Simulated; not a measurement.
# O6W2, PBE: a self-consistent calculation at fixed positions

Program: an electronic-structure code (development build), plane waves with its own PAW datasets. The cell is strained, with displaced atoms. It was generated, and needn't be a real material.

## Input

Lengths are in Å, energies in eV and positions fractional. Keys for the starting density, mixing and convergence are left out.

```yaml
crystal:
  lattice:
    - [5.50081717, 0.08130965, -0.02569587]
    - [0.08130965, 5.60537594, -0.01556867]
    - [-0.01731397, -0.01049022, 3.92559969]
  atoms:
    - { symbol: O, position: [0.2634739, 0.25005257, 0.47694653] }
    - { symbol: O, position: [0.74699993, 0.74035482, 0.50579327] }
    - { symbol: W, position: [0.26149702, 0.25294844, 0.91656101] }
    - { symbol: W, position: [0.75625946, 0.74986209, 0.05958411] }
    - { symbol: O, position: [0.97008237, 0.98446937, 0.00390432] }
    - { symbol: O, position: [0.50380813, 0.99704178, 0.00961262] }
    - { symbol: O, position: [0.48789645, 0.5147985, 0.00659822] }
    - { symbol: O, position: [0.00514771, 0.51149951, 0.97779007] }
kpoints:
  mp_grid: { grid: [4, 3, 5], shift: [0.0, 0.5, 0.0] }
magnetization:
  spin_polarized: false
scf:
  occupations: { method: fermi_dirac, width: 0.1101 }
  lower_state_search: "off"
hamiltonian:
  pseudopotentials: { kind: paw }
  xc: pbe
basis:
  ecutwfc: 420
```

## Result

- Free energy: -24175.7224 eV per cell, -3021.9653 eV per atom (its zero depends on the PAW datasets)
- Energy extrapolated to zero smearing: -24175.7218 eV per cell
- Valence electrons: 64
- k-points at the start of the run: 31
- Spin: not polarised

Electrons near each atom are the smooth valence density's integral over a sphere (radii in Å: O 0.95, W 1.40). The spheres may overlap, only waves up to 11 Å⁻¹ are summed, and the values aren't ionic charges.

| Atom | Electrons |
|---|---|
| O 1 | 5.80 |
| O 2 | 5.80 |
| W 3 | 13.00 |
| W 4 | 13.58 |
| O 5 | 5.72 |
| O 6 | 5.73 |
| O 7 | 5.68 |
| O 8 | 5.73 |

Long-wave Fourier components of the smooth valence density, as its integral over the cell times exp(-iG·r), in electrons:

| h k l | d, Å | Re | Im |
|---|---|---|---|
| 0 1 0 | 5.604 | -0.57 | 1.64 |
| 1 0 0 | 5.499 | -1.02 | 0.68 |
| 1 1 0 | 3.983 | -28.3 | 3.20 |
| 0 0 1 | 3.925 | 26.3 | 0.71 |
| 1 -1 0 | 3.869 | 27.6 | -0.16 |
| 0 1 -1 | 3.223 | -5.63 | 2.69 |
| 1 0 -1 | 3.208 | -5.66 | 0.25 |
| 0 1 1 | 3.207 | 5.99 | 0.80 |
| 1 0 1 | 3.181 | 5.98 | 1.57 |
| 1 1 -1 | 2.810 | -3.21 | 3.45 |
| 0 2 0 | 2.802 | -4.67 | -0.62 |
| 1 1 1 | 2.782 | -3.52 | 1.35 |
| 1 -1 -1 | 2.759 | 2.99 | 1.25 |
| 1 -1 1 | 2.752 | 3.18 | 0.85 |

This state isn't known to be the ground state.
